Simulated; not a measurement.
# Br2Zr, a composed functional: a self-consistent calculation at fixed positions

Program: an electronic-structure code (development build), plane waves with its own PAW datasets. The cell is a known structure type with other elements put in, at an estimated volume. It was generated, and needn't be a real material.

## Input

Lengths are in Å, energies in eV and positions fractional. Keys for the starting density, mixing and convergence are left out.

```yaml
crystal:
  lattice:
    - [3.575667, 0.0, 0.0]
    - [-1.787833, 3.096621, 0.0]
    - [-1.787833, 1.032207, 6.829926]
  atoms:
    - { symbol: Br, position: [0.421, 0.579, 0.263] }
    - { symbol: Zr, position: [0.0, 0.0, 0.0] }
    - { symbol: Br, position: [0.246, 0.754, 0.738] }
kpoints:
  mp_grid: { grid: [6, 6, 3], shift: [0.0, 0.0, 0.0] }
magnetization:
  spin_polarized: false
scf:
  occupations: { method: fermi_dirac }
  lower_state_search: "off"
hamiltonian:
  pseudopotentials: { kind: paw }
  xc: { exchange: r2scan, correlation: pbesol }
basis:
  ecutwfc: 500
```

## Result

- Free energy: -9804.8413 eV per cell, -3268.2804 eV per atom (its zero depends on the PAW datasets)
- Energy extrapolated to zero smearing: -9804.8409 eV per cell
- Valence electrons: 26
- k-points at the start of the run: 34
- Spin: not polarised

Electrons near each atom are the smooth valence density's integral over a sphere (radii in Å: Br 1.40, Zr 1.40). The spheres may overlap, only waves up to 11 Å⁻¹ are summed, and the values aren't ionic charges.

| Atom | Electrons |
|---|---|
| Br 1 | 6.24 |
| Zr 2 | 9.98 |
| Br 3 | 6.24 |

Long-wave Fourier components of the smooth valence density, as the integral over the cell of the density times exp(-iG·r), in electrons:

| h k l | d, Å | Re | Im |
|---|---|---|---|
| 0 0 1 | 6.830 | 9.26 | 0.00 |
| 0 0 2 | 3.415 | -0.11 | 0.04 |
| 1 0 0 | 3.062 | 3.43 | -4.31 |
| 0 1 0 | 3.062 | 3.43 | 4.31 |
| 1 -1 -1 | 3.062 | 3.43 | 4.31 |
| 1 0 -1 | 2.964 | 4.47 | -2.14 |
| 0 1 1 | 2.964 | 4.47 | 2.14 |
| 1 -1 0 | 2.964 | 4.47 | 2.14 |
| 0 1 -1 | 2.650 | 6.26 | -2.29 |
| 1 0 1 | 2.650 | 6.26 | 2.29 |
| 1 -1 -2 | 2.650 | 6.26 | -2.29 |
| 0 1 2 | 2.471 | 6.17 | -2.99 |
| 1 0 -2 | 2.471 | 6.17 | 2.99 |
| 1 -1 1 | 2.471 | 6.17 | -2.99 |

This state isn't known to be the ground state.
